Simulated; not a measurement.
# O5Ti2Hg2, r2SCAN: a self-consistent calculation at fixed positions

Program: an electronic-structure code (development build), plane waves with its own PAW datasets. The cell is a crystal's, with a point defect. It was generated, and needn't be a real material.

## Input

Lengths are in Å, energies in eV and positions fractional. Keys for the starting density, mixing and convergence are left out.

```yaml
crystal:
  lattice:
    - [2.657012, 4.553101, -0.014007]
    - [-2.613856, 4.528185, -0.011619]
    - [-2.630255, 1.488612, 4.46898]
  atoms:
    - { symbol: O, position: [0.677649, 0.070347, 0.761708] }
    - { symbol: O, position: [0.299276, 0.869906, 0.771561] }
    - { symbol: O, position: [0.852777, 0.486977, 0.754174] }
    - { symbol: O, position: [0.316553, 0.918035, 0.239141] }
    - { symbol: O, position: [0.147775, 0.489106, 0.239848] }
    - { symbol: Ti, position: [0.010218, 0.962734, 0.032541] }
    - { symbol: Ti, position: [0.493007, 0.003771, 0.513225] }
    - { symbol: Hg, position: [0.247663, 0.506864, 0.756725] }
    - { symbol: Hg, position: [0.751754, 0.494181, 0.256501] }
kpoints:
  mp_grid: { grid: [4, 5, 4], shift: [0.0, 0.5, 0.5] }
magnetization:
  spin_polarized: false
scf:
  occupations: { method: gaussian, width: 0.0314 }
  lower_state_search: "off"
hamiltonian:
  pseudopotentials: { kind: paw }
  xc: r2scan
basis:
  ecutwfc: 500
```

## Result

- Free energy: -35509.8559 eV per cell, -3945.5395 eV per atom (its zero depends on the PAW datasets)
- Energy extrapolated to zero smearing: -35509.8559 eV per cell
- Valence electrons: 94
- k-points at the start of the run: 40
- Spin: not polarised

Electrons near each atom are the smooth valence density's integral over a sphere (radii in Å: O 0.95, Ti 1.40, Hg 1.40). The spheres may overlap, only waves up to 11 Å⁻¹ are summed, and the values aren't ionic charges.

| Atom | Electrons |
|---|---|
| O 1 | 5.77 |
| O 2 | 5.79 |
| O 3 | 5.71 |
| O 4 | 5.79 |
| O 5 | 5.84 |
| Ti 6 | 11.95 |
| Ti 7 | 11.90 |
| Hg 8 | 18.66 |
| Hg 9 | 18.65 |

Long-wave Fourier components of the smooth valence density, as its integral over the cell times exp(-iG·r), in electrons:

| h k l | d, Å | Re | Im |
|---|---|---|---|
| 0 0 1 | 4.472 | 1.81 | 4.12 |
| 1 0 0 | 4.327 | 0.68 | -5.95 |
| 1 1 0 | 4.308 | -2.39 | -3.80 |
| 0 1 1 | 4.298 | 0.46 | 5.52 |
| 1 0 -1 | 3.787 | -0.52 | 1.86 |
| 0 1 0 | 3.763 | -10.4 | 4.95 |
| 1 1 1 | 3.750 | -10.0 | 2.30 |
| 1 1 -1 | 2.705 | 33.4 | 1.76 |
| 1 0 1 | 2.701 | 25.1 | -4.95 |
| 0 1 2 | 2.695 | 33.3 | -5.74 |
| 2 1 0 | 2.636 | 25.9 | -0.01 |
| 1 -1 -1 | 2.635 | 30.5 | 5.33 |
| 1 2 1 | 2.614 | 23.1 | 1.81 |
| 1 0 -2 | 2.318 | -0.11 | 4.56 |

This state isn't known to be the ground state.
